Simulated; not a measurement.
# Mn4Fe2F6, r2SCAN: a self-consistent calculation at fixed positions

Program: an electronic-structure code (development build), plane waves with its own PAW datasets. The cell is a known structure type with other elements put in, at an estimated volume. It was generated, and needn't be a real material.

## Input

Lengths are in Å, energies in eV and positions fractional. Keys for the starting density, mixing and convergence are left out.

```yaml
crystal:
  lattice:
    - [2.67038813, 4.62524725, 3.59129839]
    - [-2.67038813, 4.62524725, 0.0]
    - [2.67038813, 4.62524725, -3.59129839]
  atoms:
    - { symbol: Mn, position: [0.41665, 0.3334, 0.91665] }
    - { symbol: Mn, position: [0.91665, 0.3334, 0.41665] }
    - { symbol: Mn, position: [0.0833, 0.6667, 0.5833] }
    - { symbol: Mn, position: [0.5833, 0.6667, 0.0833] }
    - { symbol: Fe, position: [0.0, 0.0, 0.0] }
    - { symbol: Fe, position: [0.5, 0.0, 0.5] }
    - { symbol: F, position: [0.25, 0.5, 0.25] }
    - { symbol: F, position: [0.75, 0.5, 0.75] }
    - { symbol: F, position: [0.25, 0.0, 0.25] }
    - { symbol: F, position: [0.75, 0.0, 0.75] }
    - { symbol: F, position: [0.0, 0.5, 0.0] }
    - { symbol: F, position: [0.5, 0.5, 0.5] }
kpoints:
  mp_grid: { grid: [3, 4, 3], shift: [0.5, 0.5, 0.5] }
magnetization:
  spin_polarized: true
scf:
  occupations: { method: gaussian, width: 0.1084 }
hamiltonian:
  pseudopotentials: { kind: paw }
  xc: r2scan
basis:
  ecutwfc: 500
```

## Result

- Free energy: -29444.2607 eV per cell, -2453.6884 eV per atom (its zero depends on the PAW datasets)
- Energy extrapolated to zero smearing: -29444.2547 eV per cell
- Valence electrons: 134
- k-points at the start of the run: 18 (the crystal's symmetry wasn't imposed)
- Spin: collinear
- Total spin moment of the cell: about 25.7 μB

Electrons near each atom are the smooth valence density's integral over a sphere (radii in Å: Mn 1.40, Fe 1.40, F 0.96). The spheres may overlap, only waves up to 11 Å⁻¹ are summed, and the values aren't ionic charges. The spin moments are the program's own, from other spheres that don't overlap.

| Atom | Electrons | Spin moment, μB |
|---|---|---|
| Mn 1 | 13.66 | 4.30 |
| Mn 2 | 13.66 | 4.30 |
| Mn 3 | 13.66 | 4.30 |
| Mn 4 | 13.66 | 4.30 |
| Fe 5 | 14.71 | 3.37 |
| Fe 6 | 14.71 | 3.37 |
| F 7 | 6.71 | 0.07 |
| F 8 | 6.71 | 0.07 |
| F 9 | 6.70 | 0.07 |
| F 10 | 6.70 | 0.07 |
| F 11 | 6.71 | 0.07 |
| F 12 | 6.71 | 0.07 |

Long-wave Fourier components of the smooth valence density, as its integral over the cell times exp(-iG·r), in electrons:

| h k l | d, Å | Re | Im |
|---|---|---|---|
| 1 0 1 | 4.625 | -10.2 | -0.01 |
| 0 1 0 | 4.625 | -10.2 | 0.01 |
| 1 1 1 | 4.625 | -10.2 | 0.00 |
| 1 0 -1 | 3.591 | 14.7 | 0.00 |
| 0 0 2 | 2.837 | 31.0 | 0.01 |
| 1 -1 -1 | 2.837 | 31.0 | 0.01 |
| 2 0 0 | 2.837 | 31.0 | 0.01 |
| 1 1 -1 | 2.837 | 31.0 | -0.01 |
| 0 1 2 | 2.837 | 31.0 | 0.00 |
| 2 1 0 | 2.837 | 31.0 | 0.00 |
| 1 -1 1 | 2.670 | 49.4 | 0.02 |
| 2 1 2 | 2.670 | 49.4 | 0.01 |
| 1 2 1 | 2.670 | 49.4 | -0.01 |
| 2 0 2 | 2.313 | 29.5 | -0.01 |

This state isn't known to be the ground state.
